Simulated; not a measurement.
# Lu2Si2O7, PBE: a self-consistent calculation at fixed positions

Program: an electronic-structure code (development build), plane waves with its own PAW datasets. The cell is a slab in vacuum. It was generated, and needn't be a real material.

## Input

Lengths are in Å, energies in eV and positions fractional. Keys for the starting density, mixing and convergence are left out.

```yaml
crystal:
  lattice:
    - [5.902642, 0.0, 0.0]
    - [-1.439378, 5.539521, 0.0]
    - [0.0, 0.0, 22.36791755]
  atoms:
    - { symbol: Lu, position: [0.287593, 0.696008, 0.41932785] }
    - { symbol: Lu, position: [0.7189, 0.329634, 0.42228696] }
    - { symbol: Si, position: [0.322999, 0.350176, 0.53675511] }
    - { symbol: Si, position: [0.844399, 0.843757, 0.49849882] }
    - { symbol: O, position: [0.08677, 0.116319, 0.52811753] }
    - { symbol: O, position: [0.454226, 0.46402, 0.48324439] }
    - { symbol: O, position: [0.752816, 0.740939, 0.56364453] }
    - { symbol: O, position: [0.526656, 0.252501, 0.58067215] }
    - { symbol: O, position: [0.981765, 0.65528, 0.46438825] }
    - { symbol: O, position: [0.66177, 0.996575, 0.45582585] }
    - { symbol: O, position: [0.244882, 0.543958, 0.5774038] }
kpoints:
  mp_grid: { grid: [3, 3, 1], shift: [0.0, 0.5, 0.0] }
magnetization:
  spin_polarized: false
scf:
  occupations: { method: fermi_dirac }
hamiltonian:
  pseudopotentials: { kind: paw }
  xc: pbe
basis:
  ecutwfc: 420
efield:
  axis: 3
  dipole_correction: true
  amplitude: -0.052
```

## Result

- Free energy: -34706.7364 eV per cell, -3155.1579 eV per atom (its zero depends on the PAW datasets)
- Energy extrapolated to zero smearing: -34706.5476 eV per cell
- Valence electrons: 100
- k-points at the start of the run: 5
- Spin: not polarised

Electrons near each atom are the smooth valence density's integral over a sphere (radii in Å: Lu 1.40, Si 1.40, O 0.95). The spheres may overlap, only waves up to 11 Å⁻¹ are summed, and the values aren't ionic charges.

| Atom | Electrons |
|---|---|
| Lu 1 | 22.82 |
| Lu 2 | 22.92 |
| Si 3 | 7.47 |
| Si 4 | 5.44 |
| O 5 | 5.70 |
| O 6 | 5.92 |
| O 7 | 5.57 |
| O 8 | 5.40 |
| O 9 | 5.83 |
| O 10 | 5.74 |
| O 11 | 5.56 |

Long-wave Fourier components of the smooth valence density, as its integral over the cell times exp(-iG·r), in electrons:

| h k l | d, Å | Re | Im |
|---|---|---|---|
| 0 0 1 | 22.368 | -90.5 | -17.0 |
| 0 0 2 | 11.184 | 64.9 | 29.1 |
| 0 0 3 | 7.456 | -30.7 | -33.4 |
| 1 0 0 | 5.713 | -12.2 | 1.81 |
| 0 0 4 | 5.592 | -3.10 | 29.8 |
| 0 1 0 | 5.540 | -22.4 | 2.67 |
| 1 0 1 | 5.535 | 12.3 | 0.59 |
| 1 0 -1 | 5.535 | 8.41 | -4.59 |
| 0 1 1 | 5.377 | 22.3 | 3.46 |
| 0 1 -1 | 5.377 | 16.9 | -8.29 |
| 1 0 2 | 5.088 | -9.32 | -2.31 |
| 1 0 -2 | 5.088 | -1.74 | 7.04 |
| 0 1 2 | 4.964 | -16.7 | -8.46 |
| 0 1 -2 | 4.964 | -7.34 | 11.9 |

This state isn't known to be the ground state.
